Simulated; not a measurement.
# Ce2Si4Cr4C2, PBE: a self-consistent calculation at fixed positions

Program: an electronic-structure code (development build), plane waves with its own PAW datasets. The cell is strained, with displaced atoms. It was generated, and needn't be a real material.

## Input

Lengths are in Å, energies in eV and positions fractional. Keys for the starting density, mixing and convergence are left out.

```yaml
crystal:
  lattice:
    - [4.042157, -0.080207, -5.348435]
    - [-0.023469, 4.09401, 0.043077]
    - [4.077801, 0.033269, 5.375497]
  atoms:
    - { symbol: Ce, position: [0.011606, 0.935937, 0.990706] }
    - { symbol: Ce, position: [0.511379, 0.019137, 0.46261] }
    - { symbol: Si, position: [0.122481, 0.569848, 0.390508] }
    - { symbol: Si, position: [0.65314, 0.504658, 0.86102] }
    - { symbol: Si, position: [0.344269, 0.461342, 0.117784] }
    - { symbol: Si, position: [0.84658, 0.491485, 0.617655] }
    - { symbol: Cr, position: [0.221924, 0.524967, 0.734935] }
    - { symbol: Cr, position: [0.734749, 0.509358, 0.258181] }
    - { symbol: Cr, position: [0.001853, 0.993529, 0.479292] }
    - { symbol: Cr, position: [0.516546, 0.974703, 0.038797] }
    - { symbol: C, position: [0.217751, 0.976735, 0.703855] }
    - { symbol: C, position: [0.780473, 0.968026, 0.275878] }
kpoints:
  mp_grid: { grid: [3, 5, 3], shift: [0.5, 0.5, 0.5] }
magnetization:
  spin_polarized: false
scf:
  occupations: { method: fermi_dirac }
  lower_state_search: "off"
hamiltonian:
  pseudopotentials: { kind: paw }
  xc: pbe
basis:
  ecutwfc: 420
```

## Result

- Free energy: -29709.1184 eV per cell, -2475.7599 eV per atom (its zero depends on the PAW datasets)
- Energy extrapolated to zero smearing: -29708.8984 eV per cell
- Valence electrons: 104
- k-points at the start of the run: 23
- Spin: not polarised

Electrons near each atom are the smooth valence density's integral over a sphere (radii in Å: Ce 1.40, Si 1.40, Cr 1.40, C 1.06). The spheres may overlap, only waves up to 11 Å⁻¹ are summed, and the values aren't ionic charges.

| Atom | Electrons |
|---|---|
| Ce 1 | 9.40 |
| Ce 2 | 9.45 |
| Si 3 | 3.93 |
| Si 4 | 3.43 |
| Si 5 | 3.60 |
| Si 6 | 3.75 |
| Cr 7 | 14.05 |
| Cr 8 | 14.04 |
| Cr 9 | 14.87 |
| Cr 10 | 13.65 |
| C 11 | 3.90 |
| C 12 | 4.14 |

Long-wave Fourier components of the smooth valence density, as its integral over the cell times exp(-iG·r), in electrons:

| h k l | d, Å | Re | Im |
|---|---|---|---|
| 0 0 1 | 6.494 | -3.88 | -6.16 |
| 1 0 0 | 6.452 | 2.96 | 1.66 |
| 1 0 -1 | 5.361 | -37.1 | -6.24 |
| 0 1 0 | 4.093 | 11.3 | 7.96 |
| 1 0 1 | 4.060 | 11.5 | 6.79 |
| 1 -1 0 | 3.491 | -1.27 | -2.42 |
| 0 1 1 | 3.468 | -0.73 | -2.12 |
| 0 1 -1 | 3.457 | 0.30 | 8.11 |
| 1 1 0 | 3.422 | 0.94 | 3.15 |
| 1 -1 -1 | 3.287 | 4.86 | 4.23 |
| 1 0 -2 | 3.279 | 5.05 | -5.31 |
| 2 0 -1 | 3.263 | -1.14 | 3.42 |
| 0 0 2 | 3.247 | 4.25 | -0.59 |
| 2 0 0 | 3.226 | 4.70 | -9.29 |

This state isn't known to be the ground state.
